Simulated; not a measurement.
# FeF6Rb2K, r2SCAN: a self-consistent calculation at fixed positions

Program: an electronic-structure code (development build), plane waves with its own PAW datasets. The cell matches entry 1518173 of the Crystallography Open Database, at 1.030 times its volume per atom.

## Input

Lengths are in Å, energies in eV and positions fractional. Keys for the starting density, mixing and convergence are left out.

```yaml
crystal:
  lattice:
    - [0.0, 4.478737, 4.478737]
    - [4.478737, 0.0, 4.478737]
    - [4.478737, 4.478737, 0.0]
  atoms:
    - { symbol: Fe, position: [0.0, 0.0, 0.0] }
    - { symbol: F, position: [0.7843, 0.2157, 0.2157] }
    - { symbol: F, position: [0.2157, 0.7843, 0.2157] }
    - { symbol: F, position: [0.2157, 0.7843, 0.7843] }
    - { symbol: F, position: [0.7843, 0.2157, 0.7843] }
    - { symbol: F, position: [0.2157, 0.2157, 0.7843] }
    - { symbol: F, position: [0.7843, 0.7843, 0.2157] }
    - { symbol: Rb, position: [0.25, 0.25, 0.25] }
    - { symbol: Rb, position: [0.75, 0.75, 0.75] }
    - { symbol: K, position: [0.5, 0.5, 0.5] }
kpoints:
  mp_grid: { grid: [4, 4, 4], shift: [0.0, 0.0, 0.0] }
magnetization:
  spin_polarized: false
scf:
  occupations: { method: cold, width: 0.0159 }
  lower_state_search: "off"
hamiltonian:
  pseudopotentials: { kind: paw }
  xc: r2scan
basis:
  ecutwfc: 500
```

## Result

- Free energy: -17452.3418 eV per cell, -1745.2342 eV per atom (its zero depends on the PAW datasets)
- Energy extrapolated to zero smearing: -17452.3421 eV per cell
- Valence electrons: 85
- k-points at the start of the run: 8
- Spin: not polarised

Electrons near each atom are the smooth valence density's integral over a sphere (radii in Å: Fe 1.40, F 0.96, Rb 1.40, K 1.40). The spheres may overlap, only waves up to 11 Å⁻¹ are summed, and the values aren't ionic charges.

| Atom | Electrons |
|---|---|
| Fe 1 | 16.27 |
| F 2 | 6.71 |
| F 3 | 6.71 |
| F 4 | 6.71 |
| F 5 | 6.71 |
| F 6 | 6.71 |
| F 7 | 6.71 |
| Rb 8 | 7.43 |
| Rb 9 | 7.43 |
| K 10 | 7.90 |

Long-wave Fourier components of the smooth valence density, as its integral over the cell times exp(-iG·r), in electrons:

| h k l | d, Å | Re | Im |
|---|---|---|---|
| 0 0 1 | 5.172 | 15.1 | 0.00 |
| 0 1 0 | 5.172 | 15.1 | 0.00 |
| 1 0 0 | 5.172 | 15.1 | 0.00 |
| 1 1 1 | 5.172 | 15.1 | 0.00 |
| 0 1 1 | 4.479 | 21.7 | 0.00 |
| 1 0 1 | 4.479 | 21.7 | 0.00 |
| 1 1 0 | 4.479 | 21.7 | 0.00 |
| 0 1 -1 | 3.167 | 16.4 | 0.00 |
| 1 0 -1 | 3.167 | 16.4 | 0.00 |
| 1 1 2 | 3.167 | 16.4 | 0.00 |
| 1 -1 0 | 3.167 | 16.4 | 0.00 |
| 1 2 1 | 3.167 | 16.4 | 0.00 |
| 2 1 1 | 3.167 | 16.4 | 0.00 |
| 0 1 2 | 2.701 | 4.13 | 0.00 |

This state isn't known to be the ground state.
